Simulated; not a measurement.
# LaBAl2Ru2, PBE: a self-consistent calculation at fixed positions

Program: an electronic-structure code (development build), plane waves with its own PAW datasets. The cell is strained, with displaced atoms. It was generated, and needn't be a real material.

## Input

Lengths are in Å, energies in eV and positions fractional. Keys for the starting density, mixing and convergence are left out.

```yaml
crystal:
  lattice:
    - [4.172918, -0.010943, 0.024146]
    - [-0.010943, 4.172159, 0.039579]
    - [0.032466, 0.053216, 5.631972]
  atoms:
    - { symbol: La, position: [0.039512, 0.016549, 0.497612] }
    - { symbol: B, position: [0.042442, 0.985724, 0.00301] }
    - { symbol: Al, position: [0.509202, 0.469404, 0.22414] }
    - { symbol: Al, position: [0.500648, 0.505486, 0.715242] }
    - { symbol: Ru, position: [0.965247, 0.514657, 0.990448] }
    - { symbol: Ru, position: [0.556724, 0.003217, 0.966515] }
kpoints:
  mp_grid: { grid: [4, 4, 3], shift: [0.5, 0.0, 0.0] }
magnetization:
  spin_polarized: false
scf:
  occupations: { method: fermi_dirac }
  lower_state_search: "off"
hamiltonian:
  pseudopotentials: { kind: paw }
  xc: pbe
basis:
  ecutwfc: 420
```

## Result

- Free energy: -19241.1185 eV per cell, -3206.8531 eV per atom (its zero depends on the PAW datasets)
- Energy extrapolated to zero smearing: -19241.0738 eV per cell
- Valence electrons: 52
- k-points at the start of the run: 24
- Spin: not polarised

Electrons near each atom are the smooth valence density's integral over a sphere (radii in Å: La 1.40, B 1.15, Al 1.40, Ru 1.40). The spheres may overlap, only waves up to 11 Å⁻¹ are summed, and the values aren't ionic charges.

| Atom | Electrons |
|---|---|
| La 1 | 8.27 |
| B 2 | 3.19 |
| Al 3 | 2.55 |
| Al 4 | 2.44 |
| Ru 5 | 15.61 |
| Ru 6 | 15.57 |

Long-wave Fourier components of the smooth valence density, as its integral over the cell times exp(-iG·r), in electrons:

| h k l | d, Å | Re | Im |
|---|---|---|---|
| 0 0 1 | 5.631 | 21.5 | 3.53 |
| 1 0 0 | 4.173 | 5.86 | 4.95 |
| 0 1 0 | 4.172 | 5.65 | 0.18 |
| 0 1 1 | 3.383 | -3.53 | 2.94 |
| 1 0 1 | 3.371 | -3.33 | 5.21 |
| 1 0 -1 | 3.334 | -1.49 | 8.29 |
| 0 1 -1 | 3.322 | -3.05 | -0.12 |
| 1 -1 0 | 2.958 | -12.1 | -0.98 |
| 1 1 0 | 2.942 | -12.4 | 0.83 |
| 0 0 2 | 2.816 | 21.2 | 4.52 |
| 1 1 1 | 2.631 | -18.4 | 0.65 |
| 1 -1 -1 | 2.624 | -17.3 | 2.33 |
| 1 -1 1 | 2.613 | -18.2 | -2.04 |
| 1 1 -1 | 2.585 | -16.9 | 4.92 |

This state isn't known to be the ground state.
